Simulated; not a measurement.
# Nb4Cr4F24, r2SCAN: a self-consistent calculation at fixed positions

Program: an electronic-structure code (development build), plane waves with its own PAW datasets. The cell is a slab in vacuum. It was generated, and needn't be a real material.

## Input

Lengths are in Å, energies in eV and positions fractional. Keys for the starting density, mixing and convergence are left out.

```yaml
crystal:
  lattice:
    - [5.615983, 0.0, 0.0]
    - [2.847275, -5.177507, 0.0]
    - [0.0, 0.0, 30.811146]
  atoms:
    - { symbol: Nb, position: [0.90316, 0.845021, 0.055434] }
    - { symbol: Nb, position: [0.627768, 0.424268, 0.206614] }
    - { symbol: Nb, position: [0.357362, 0.029238, 0.354941] }
    - { symbol: Nb, position: [0.108193, 0.568785, 0.50146] }
    - { symbol: Cr, position: [0.270059, 0.090969, 0.130184] }
    - { symbol: Cr, position: [0.984746, 0.713355, 0.280777] }
    - { symbol: Cr, position: [0.751692, 0.319854, 0.433905] }
    - { symbol: Cr, position: [0.484756, 0.862484, 0.581525] }
    - { symbol: F, position: [0.045494, 0.004672, 0.092648] }
    - { symbol: F, position: [0.796564, 0.557073, 0.242777] }
    - { symbol: F, position: [0.525339, 0.131522, 0.394232] }
    - { symbol: F, position: [0.299126, 0.724384, 0.543978] }
    - { symbol: F, position: [0.208237, 0.66627, 0.020848] }
    - { symbol: F, position: [0.920605, 0.277103, 0.169691] }
    - { symbol: F, position: [0.689384, 0.85201, 0.321469] }
    - { symbol: F, position: [0.396918, 0.441064, 0.465833] }
    - { symbol: F, position: [0.712919, 0.704261, 0.023652] }
    - { symbol: F, position: [0.444996, 0.279078, 0.165511] }
    - { symbol: F, position: [0.184663, 0.85537, 0.318503] }
    - { symbol: F, position: [0.924009, 0.432499, 0.472017] }
    - { symbol: F, position: [0.578988, 0.977233, 0.08729] }
    - { symbol: F, position: [0.307851, 0.572904, 0.24078] }
    - { symbol: F, position: [0.042054, 0.1433, 0.393715] }
    - { symbol: F, position: [0.806545, 0.702676, 0.539775] }
    - { symbol: F, position: [0.07482, 0.522693, 0.089358] }
    - { symbol: F, position: [0.770566, 0.105236, 0.238976] }
    - { symbol: F, position: [0.542361, 0.684507, 0.390056] }
    - { symbol: F, position: [0.263981, 0.280415, 0.540392] }
    - { symbol: F, position: [0.745689, 0.153561, 0.026641] }
    - { symbol: F, position: [0.469037, 0.708986, 0.172553] }
    - { symbol: F, position: [0.207469, 0.299576, 0.319828] }
    - { symbol: F, position: [0.945775, 0.868982, 0.467961] }
kpoints:
  mp_grid: { grid: [4, 4, 1], shift: [0.5, 0.5, 0.0] }
magnetization:
  spin_polarized: false
scf:
  occupations: { method: fermi_dirac, width: 0.0412 }
  lower_state_search: "off"
hamiltonian:
  pseudopotentials: { kind: paw }
  xc: r2scan
basis:
  ecutwfc: 500
```

## Result

- Free energy: -51226.2722 eV per cell, -1600.8210 eV per atom (its zero depends on the PAW datasets)
- Energy extrapolated to zero smearing: -51226.1748 eV per cell
- Valence electrons: 276
- k-points at the start of the run: 8
- Spin: not polarised

Electrons near each atom are the smooth valence density's integral over a sphere (radii in Å: Nb 1.40, Cr 1.40, F 0.96). The spheres may overlap, only waves up to 11 Å⁻¹ are summed, and the values aren't ionic charges.

| Atom | Electrons |
|---|---|
| Nb 1 | 12.53 |
| Nb 2 | 12.61 |
| Nb 3 | 12.43 |
| Nb 4 | 12.69 |
| Cr 5 | 13.11 |
| Cr 6 | 13.31 |
| Cr 7 | 13.53 |
| Cr 8 | 12.96 |
| F 9 | 6.84 |
| F 10 | 6.82 |
| F 11 | 6.82 |
| F 12 | 6.75 |
| F 13 | 6.75 |
| F 14 | 6.83 |
| F 15 | 6.81 |
| F 16 | 6.87 |
| F 17 | 6.73 |
| F 18 | 6.75 |
| F 19 | 6.76 |
| F 20 | 6.89 |
| F 21 | 6.83 |
| F 22 | 6.82 |
| F 23 | 6.81 |
| F 24 | 6.81 |
| F 25 | 6.75 |
| F 26 | 6.76 |
| F 27 | 6.73 |
| F 28 | 6.77 |
| F 29 | 6.77 |
| F 30 | 6.82 |
| F 31 | 6.84 |
| F 32 | 6.79 |

Long-wave Fourier components of the smooth valence density, as its integral over the cell times exp(-iG·r), in electrons:

| h k l | d, Å | Re | Im |
|---|---|---|---|
| 0 0 1 | 30.811 | -39.4 | -134 |
| 0 0 2 | 15.406 | 37.0 | -23.5 |
| 0 0 3 | 10.270 | -22.1 | -21.6 |
| 0 0 4 | 7.703 | 15.4 | -31.5 |
| 0 0 5 | 6.162 | -1.70 | -6.15 |
| 0 1 0 | 5.178 | 1.51 | 18.6 |
| 0 0 6 | 5.135 | -4.40 | -23.6 |
| 0 1 1 | 5.106 | 8.91 | -3.16 |
| 0 1 -1 | 5.106 | 25.0 | 0.30 |
| 1 1 0 | 4.952 | -12.6 | 4.55 |
| 1 0 0 | 4.921 | 2.93 | -0.43 |
| 0 1 2 | 4.908 | 10.0 | 8.75 |
| 0 1 -2 | 4.908 | -10.3 | 14.6 |
| 1 1 1 | 4.890 | 12.7 | 7.88 |

This state isn't known to be the ground state.
